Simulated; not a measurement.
# Cl4Os, PBE: a self-consistent calculation at fixed positions

Program: an electronic-structure code (development build), plane waves with its own PAW datasets. The cell matches entry 4343760 of the Crystallography Open Database, at 1.001 times its volume per atom.

## Input

Lengths are in Å, energies in eV and positions fractional. Keys for the starting density, mixing and convergence are left out.

```yaml
crystal:
  lattice:
    - [3.965375, 4.163919, 0.0]
    - [3.965375, -4.163919, 0.0]
    - [0.0, 0.0, -3.560786]
  atoms:
    - { symbol: Cl, position: [0.1894, 0.8106, 0.5] }
    - { symbol: Cl, position: [0.8106, 0.1894, 0.5] }
    - { symbol: Os, position: [0.0, 0.0, 0.0] }
    - { symbol: Cl, position: [0.2852, 0.2852, 0.0] }
    - { symbol: Cl, position: [0.7148, 0.7148, 0.0] }
kpoints:
  mp_grid: { grid: [3, 3, 5], shift: [0.0, 0.0, 0.5] }
magnetization:
  spin_polarized: false
scf:
  occupations: { method: fermi_dirac }
  lower_state_search: "off"
hamiltonian:
  pseudopotentials: { kind: paw }
  xc: pbe
basis:
  ecutwfc: 420
```

## Result

- Free energy: -15704.2966 eV per cell, -3140.8593 eV per atom (its zero depends on the PAW datasets)
- Energy extrapolated to zero smearing: -15704.1942 eV per cell
- Valence electrons: 44
- k-points at the start of the run: 12
- Spin: not polarised

Electrons near each atom are the smooth valence density's integral over a sphere (radii in Å: Cl 1.28, Os 1.40). The spheres may overlap, only waves up to 11 Å⁻¹ are summed, and the values aren't ionic charges.

| Atom | Electrons |
|---|---|
| Cl 1 | 6.27 |
| Cl 2 | 6.27 |
| Os 3 | 14.94 |
| Cl 4 | 6.23 |
| Cl 5 | 6.23 |

Long-wave Fourier components of the smooth valence density, as its integral over the cell times exp(-iG·r), in electrons:

| h k l | d, Å | Re | Im |
|---|---|---|---|
| 0 1 0 | 5.743 | 15.1 | 0.00 |
| 1 0 0 | 5.743 | 15.1 | 0.00 |
| 1 -1 0 | 4.164 | 14.3 | 0.00 |
| 1 1 0 | 3.965 | 11.8 | 0.00 |
| 0 0 1 | 3.561 | 10.4 | 0.00 |
| 0 1 1 | 3.026 | 4.95 | 0.00 |
| 0 1 -1 | 3.026 | 4.95 | 0.00 |
| 1 0 1 | 3.026 | 4.95 | 0.00 |
| 1 0 -1 | 3.026 | 4.95 | 0.00 |
| 0 2 0 | 2.872 | -1.91 | 0.00 |
| 2 0 0 | 2.872 | -1.91 | 0.00 |
| 1 -1 1 | 2.706 | 18.1 | 0.00 |
| 1 -1 -1 | 2.706 | 18.1 | 0.00 |
| 1 1 1 | 2.649 | -3.00 | 0.00 |

This state isn't known to be the ground state.
